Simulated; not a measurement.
# Hf2V3, r2SCAN: a self-consistent calculation at fixed positions

Program: an electronic-structure code (development build), plane waves with its own PAW datasets. The cell is a crystal's, with a point defect. It was generated, and needn't be a real material.

## Input

Lengths are in Å, energies in eV and positions fractional. Keys for the starting density, mixing and convergence are left out.

```yaml
crystal:
  lattice:
    - [0.035312, 3.832202, 3.76003]
    - [3.55352, 0.125148, 3.670195]
    - [3.734189, 3.923036, -0.055521]
  atoms:
    - { symbol: Hf, position: [0.010856, 0.983621, 0.995128] }
    - { symbol: Hf, position: [0.291304, 0.254931, 0.224676] }
    - { symbol: V, position: [0.667327, 0.63248, 0.573714] }
    - { symbol: V, position: [0.093429, 0.61572, 0.670917] }
    - { symbol: V, position: [0.638844, 0.113718, 0.607872] }
kpoints:
  mp_grid: { grid: [4, 4, 4], shift: [0.5, 0.0, 0.0] }
magnetization:
  spin_polarized: false
scf:
  occupations: { method: methfessel_paxton, width: 0.0754 }
  lower_state_search: "off"
hamiltonian:
  pseudopotentials: { kind: paw }
  xc: r2scan
basis:
  ecutwfc: 500
```

## Result

- Free energy: -40213.8728 eV per cell, -8042.7746 eV per atom (its zero depends on the PAW datasets)
- Energy extrapolated to zero smearing: -40213.8723 eV per cell
- Valence electrons: 91
- k-points at the start of the run: 32
- Spin: not polarised

Electrons near each atom are the smooth valence density's integral over a sphere (radii in Å: Hf 1.40, V 1.40). The spheres may overlap, only waves up to 11 Å⁻¹ are summed, and the values aren't ionic charges.

| Atom | Electrons |
|---|---|
| Hf 1 | 23.89 |
| Hf 2 | 23.85 |
| V 3 | 12.18 |
| V 4 | 12.14 |
| V 5 | 12.19 |

Long-wave Fourier components of the smooth valence density, as its integral over the cell times exp(-iG·r), in electrons:

| h k l | d, Å | Re | Im |
|---|---|---|---|
| 0 0 1 | 4.429 | 2.14 | 0.11 |
| 1 1 1 | 4.338 | 16.9 | 14.6 |
| 1 0 0 | 4.286 | 12.4 | -10.5 |
| 0 1 0 | 4.147 | 13.2 | -10.9 |
| 1 0 1 | 3.810 | 1.69 | -8.45 |
| 1 1 0 | 3.740 | -4.49 | 16.1 |
| 0 1 1 | 3.620 | -1.31 | -8.84 |
| 1 1 2 | 2.704 | 39.5 | -1.33 |
| 2 1 1 | 2.684 | 23.7 | -5.38 |
| 0 1 -1 | 2.655 | 37.8 | -1.79 |
| 1 0 -1 | 2.655 | 37.1 | -17.1 |
| 1 -1 0 | 2.551 | 23.0 | -7.51 |
| 1 2 1 | 2.551 | 23.4 | -0.61 |
| 1 0 2 | 2.323 | 14.1 | 22.8 |

This state isn't known to be the ground state.
